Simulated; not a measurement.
# Sr2F2Bi2S4, PBE: a self-consistent calculation at fixed positions

Program: an electronic-structure code (development build), plane waves with its own PAW datasets. The cell matches entry 4336114 of the Crystallography Open Database, at 1.040 times its volume per atom.

## Input

Lengths are in Å, energies in eV and positions fractional. Keys for the starting density, mixing and convergence are left out.

```yaml
crystal:
  lattice:
    - [4.132983, 0.0, 0.0]
    - [0.0, 4.132983, 0.0]
    - [0.0, 0.0, 13.996821]
  atoms:
    - { symbol: Sr, position: [0.25, 0.25, 0.1025] }
    - { symbol: Sr, position: [0.75, 0.75, 0.8975] }
    - { symbol: F, position: [0.75, 0.25, 0.0] }
    - { symbol: F, position: [0.25, 0.75, 0.0] }
    - { symbol: Bi, position: [0.25, 0.25, 0.6286] }
    - { symbol: Bi, position: [0.75, 0.75, 0.3714] }
    - { symbol: S, position: [0.25, 0.25, 0.379] }
    - { symbol: S, position: [0.75, 0.75, 0.621] }
    - { symbol: S, position: [0.25, 0.25, 0.811] }
    - { symbol: S, position: [0.75, 0.75, 0.189] }
kpoints:
  mp_grid: { grid: [4, 4, 2], shift: [0.5, 0.5, 0.5] }
magnetization:
  spin_polarized: false
scf:
  occupations: { method: fermi_dirac }
  lower_state_search: "off"
hamiltonian:
  pseudopotentials: { kind: paw }
  xc: pbe
basis:
  ecutwfc: 420
```

## Result

- Free energy: -37118.7361 eV per cell, -3711.8736 eV per atom (its zero depends on the PAW datasets)
- Energy extrapolated to zero smearing: -37118.7351 eV per cell
- Valence electrons: 88
- k-points at the start of the run: 3
- Spin: not polarised

Electrons near each atom are the smooth valence density's integral over a sphere (radii in Å: Sr 1.40, F 0.96, Bi 1.40, S 1.32). The spheres may overlap, only waves up to 11 Å⁻¹ are summed, and the values aren't ionic charges.

| Atom | Electrons |
|---|---|
| Sr 1 | 8.01 |
| Sr 2 | 8.01 |
| F 3 | 6.72 |
| F 4 | 6.72 |
| Bi 5 | 12.60 |
| Bi 6 | 12.60 |
| S 7 | 5.20 |
| S 8 | 5.20 |
| S 9 | 5.30 |
| S 10 | 5.30 |

Long-wave Fourier components of the smooth valence density, as its integral over the cell times exp(-iG·r), in electrons:

| h k l | d, Å | Re | Im |
|---|---|---|---|
| 0 0 1 | 13.997 | 5.15 | 0.00 |
| 0 0 2 | 6.998 | 9.88 | 0.00 |
| 0 0 3 | 4.666 | 22.0 | 0.00 |
| 0 1 1 | 3.964 | 8.94 | 0.00 |
| 0 1 -1 | 3.964 | -8.94 | 0.00 |
| 1 0 1 | 3.964 | 8.94 | 0.00 |
| 1 0 -1 | 3.964 | -8.94 | 0.00 |
| 0 1 2 | 3.559 | -17.4 | 0.00 |
| 0 1 -2 | 3.559 | 17.4 | 0.00 |
| 1 0 2 | 3.559 | -17.4 | 0.00 |
| 1 0 -2 | 3.559 | 17.4 | 0.00 |
| 0 0 4 | 3.499 | -21.4 | 0.00 |
| 0 1 3 | 3.094 | -4.94 | 0.00 |
| 0 1 -3 | 3.094 | 4.94 | 0.00 |

This state isn't known to be the ground state.
